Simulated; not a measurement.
# P4Cr2, PBEsol: a self-consistent calculation at fixed positions

Program: an electronic-structure code (development build), plane waves with its own PAW datasets. The cell is strained, with displaced atoms. It was generated, and needn't be a real material.

## Input

Lengths are in Å, energies in eV and positions fractional. Keys for the starting density, mixing and convergence are left out.

```yaml
crystal:
  lattice:
    - [0.001963, 2.9285, -0.011259]
    - [3.941697, -1.461592, -0.01545]
    - [-0.557292, 1.486785, -5.964377]
  atoms:
    - { symbol: P, position: [0.587161, 0.808551, 0.590829] }
    - { symbol: P, position: [0.398078, 0.216143, 0.400238] }
    - { symbol: P, position: [0.129698, 0.263205, 0.983486] }
    - { symbol: P, position: [0.901215, 0.78064, 0.04357] }
    - { symbol: Cr, position: [0.802459, 0.378755, 0.697074] }
    - { symbol: Cr, position: [0.132569, 0.576965, 0.299012] }
kpoints:
  mp_grid: { grid: [7, 5, 3], shift: [0.5, 0.0, 0.0] }
magnetization:
  spin_polarized: false
scf:
  occupations: { method: gaussian, width: 0.0266 }
  lower_state_search: "off"
hamiltonian:
  pseudopotentials: { kind: paw }
  xc: pbesol
basis:
  ecutwfc: 420
```

## Result

- Free energy: -9660.6296 eV per cell, -1610.1049 eV per atom (its zero depends on the PAW datasets)
- Energy extrapolated to zero smearing: -9660.6294 eV per cell
- Valence electrons: 48
- k-points at the start of the run: 53
- Spin: not polarised

Electrons near each atom are the smooth valence density's integral over a sphere (radii in Å: P 1.39, Cr 1.40). The spheres may overlap, only waves up to 11 Å⁻¹ are summed, and the values aren't ionic charges.

| Atom | Electrons |
|---|---|
| P 1 | 5.15 |
| P 2 | 5.43 |
| P 3 | 5.51 |
| P 4 | 5.28 |
| Cr 5 | 14.47 |
| Cr 6 | 14.88 |

Long-wave Fourier components of the smooth valence density, as the integral over the cell of the density times exp(-iG·r), in electrons:

| h k l | d, Å | Re | Im |
|---|---|---|---|
| 0 0 1 | 5.962 | -6.72 | -0.91 |
| 0 1 0 | 3.927 | -15.8 | -2.68 |
| 0 1 -1 | 3.421 | -5.27 | -0.93 |
| 0 1 1 | 3.155 | 13.5 | 2.38 |
| 0 0 2 | 2.981 | -10.7 | -0.84 |
| 1 -1 1 | 2.695 | 11.2 | 0.57 |
| 1 0 0 | 2.690 | 8.58 | 1.49 |
| 1 0 1 | 2.662 | -13.4 | -4.04 |
| 1 -1 0 | 2.651 | -13.2 | -0.84 |
| 0 1 -2 | 2.482 | 13.9 | 2.04 |
| 1 -1 2 | 2.298 | 9.67 | 0.88 |
| 1 0 -1 | 2.284 | 12.3 | 1.95 |
| 0 1 2 | 2.280 | 6.65 | 0.50 |
| 1 0 2 | 2.235 | 3.05 | 0.04 |

This state isn't known to be the ground state. Spin polarisation was switched off, and a magnetic state may lie much lower.
